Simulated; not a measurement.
# Ni2S2, PBE +U with spin-orbit coupling: a self-consistent calculation at fixed positions

Program: an electronic-structure code (development build), plane waves with its own PAW datasets. The cell is a known structure type with other elements put in, at an estimated volume. It was generated, and needn't be a real material.

## Input

Lengths are in Å, energies in eV and positions fractional. Keys for the starting density, mixing and convergence are left out.

```yaml
crystal:
  lattice:
    - [3.62361, 0.0, 0.0]
    - [-1.811805, 3.138141, 0.0]
    - [0.0, 0.0, 5.940813]
  atoms:
    - { symbol: Ni, position: [0.3333, 0.6667, 0.0], spin: 2, spin_axis: [0.0, 0.0, 1.0] }
    - { symbol: Ni, position: [0.6666, 0.3333, 0.5], spin: -2, spin_axis: [0.0, 0.0, 1.0] }
    - { symbol: S, position: [0.3333, 0.6667, 0.375] }
    - { symbol: S, position: [0.6666, 0.3333, 0.875] }
kpoints:
  mp_grid: { grid: [6, 6, 3], shift: [0.0, 0.0, 0.5] }
magnetization:
  noncollinear: true
  spin_orbit: true
scf:
  occupations: { method: gaussian, width: 0.0571 }
hamiltonian:
  pseudopotentials: { kind: paw_fr }
  xc: pbe
  hubbard:
    projectors: all-electron-ortho-atomic
    sites: [{ species: Ni, l: d, u_eff: 4.41 }]
basis:
  ecutwfc: 420
```

## Result

- Free energy: -13481.5052 eV per cell, -3370.3763 eV per atom (its zero depends on the PAW datasets)
- Energy extrapolated to zero smearing: -13481.5046 eV per cell
- Valence electrons: 48
- k-points at the start of the run: 42
- Spin: spinor wavefunctions
- Total spin moment of the cell: about (0.0, 0.0, 0.0) μB

Electrons near each atom are the smooth valence density's integral over a sphere (radii in Å: Ni 1.38, S 1.32). The spheres may overlap, only waves up to 11 Å⁻¹ are summed, and the values aren't ionic charges. The spin moments are the program's own, under a smooth weight round each atom that overlaps its neighbours', so an atom can show some of a neighbour's spin and they needn't add up to the total.

| Atom | Electrons | Spin moment (x, y, z), μB |
|---|---|---|
| Ni 1 | 17.87 | 0.00, 0.00, 0.93 |
| Ni 2 | 17.87 | 0.00, 0.00, -0.93 |
| S 3 | 5.54 | 0.00, 0.00, -0.07 |
| S 4 | 5.54 | 0.00, 0.00, 0.07 |

Eigenvalues of the Hubbard occupation matrices (spin and orbital together):

- Ni 1 3d: 0.21 0.83 0.85 0.94 0.94 0.97 0.97 0.98 0.98 0.98
- Ni 2 3d: 0.21 0.83 0.85 0.94 0.94 0.97 0.97 0.98 0.98 0.98

Long-wave Fourier components of the smooth valence density, as the integral over the cell of the density times exp(-iG·r), in electrons:

| h k l | d, Å | Re | Im |
|---|---|---|---|
| 0 1 0 | 3.138 | -16.6 | 0.00 |
| 1 0 0 | 3.138 | -16.6 | -0.01 |
| 1 -1 0 | 3.138 | -16.6 | -0.01 |
| 0 0 2 | 2.970 | 27.1 | 5.03 |
| 0 1 1 | 2.775 | 2.78 | 19.8 |
| 0 1 -1 | 2.775 | -2.78 | 19.8 |
| 1 0 1 | 2.775 | -2.78 | -19.8 |
| 1 0 -1 | 2.775 | 2.79 | -19.8 |
| 1 -1 1 | 2.775 | 2.78 | 19.8 |
| 1 -1 -1 | 2.775 | -2.79 | 19.8 |
| 0 1 2 | 2.157 | -11.2 | -1.09 |
| 0 1 -2 | 2.157 | -11.2 | 1.09 |
| 1 0 2 | 2.157 | -11.2 | -1.09 |
| 1 0 -2 | 2.157 | -11.2 | 1.08 |

This state isn't known to be the ground state.
